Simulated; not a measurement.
# ZnP2Cs4, r2SCAN: a self-consistent calculation at fixed positions

Program: an electronic-structure code (development build), plane waves with its own PAW datasets. The cell is a known structure type with other elements put in, then strained and with its atoms displaced. It was generated, and needn't be a real material.

## Input

Lengths are in Å, energies in eV and positions fractional. Keys for the starting density, mixing and convergence are left out.

```yaml
crystal:
  lattice:
    - [6.202497, -0.021591, 0.00117]
    - [-3.119947, 5.380441, -0.000584]
    - [0.014263, -3.579758, 9.568518]
  atoms:
    - { symbol: Zn, position: [0.010422, 0.016026, 0.998036] }
    - { symbol: P, position: [0.066082, 0.149467, 0.252209] }
    - { symbol: P, position: [0.930067, 0.882, 0.739774] }
    - { symbol: Cs, position: [0.380961, 0.770443, 0.15591] }
    - { symbol: Cs, position: [0.610277, 0.237805, 0.842528] }
    - { symbol: Cs, position: [0.192498, 0.395628, 0.622551] }
    - { symbol: Cs, position: [0.78849, 0.581589, 0.36138] }
kpoints:
  mp_grid: { grid: [4, 4, 2], shift: [0.0, 0.5, 0.5] }
magnetization:
  spin_polarized: false
scf:
  occupations: { method: fermi_dirac }
  lower_state_search: "off"
hamiltonian:
  pseudopotentials: { kind: paw }
  xc: r2scan
basis:
  ecutwfc: 500
```

## Result

- Free energy: -27590.6536 eV per cell, -3941.5219 eV per atom (its zero depends on the PAW datasets)
- Energy extrapolated to zero smearing: -27590.6532 eV per cell
- Valence electrons: 58
- k-points at the start of the run: 16
- Spin: not polarised

Electrons near each atom are the smooth valence density's integral over a sphere (radii in Å: Zn 1.40, P 1.39, Cs 1.40). The spheres may overlap, only waves up to 11 Å⁻¹ are summed, and the values aren't ionic charges.

| Atom | Electrons |
|---|---|
| Zn 1 | 11.09 |
| P 2 | 4.26 |
| P 3 | 4.25 |
| Cs 4 | 6.68 |
| Cs 5 | 6.68 |
| Cs 6 | 6.69 |
| Cs 7 | 6.69 |

Long-wave Fourier components of the smooth valence density, as its integral over the cell times exp(-iG·r), in electrons:

| h k l | d, Å | Re | Im |
|---|---|---|---|
| 0 0 1 | 9.569 | 9.12 | -0.35 |
| 1 -1 0 | 5.295 | 12.3 | 0.67 |
| 0 1 -1 | 5.278 | 8.87 | -1.56 |
| 1 0 0 | 5.264 | 12.3 | -0.65 |
| 1 -1 1 | 5.044 | 4.61 | 0.57 |
| 0 1 0 | 5.029 | 6.83 | -2.25 |
| 1 0 -1 | 5.016 | 4.31 | -0.88 |
| 0 0 2 | 4.784 | -2.53 | -0.25 |
| 1 -1 -1 | 4.308 | 2.32 | -0.82 |
| 0 1 -2 | 4.299 | 1.45 | -0.34 |
| 1 0 1 | 4.292 | 2.10 | -0.38 |
| 1 -1 2 | 3.929 | 20.9 | 0.99 |
| 0 1 1 | 3.922 | 21.9 | 0.37 |
| 1 0 -2 | 3.915 | 20.7 | -0.85 |

This state isn't known to be the ground state.
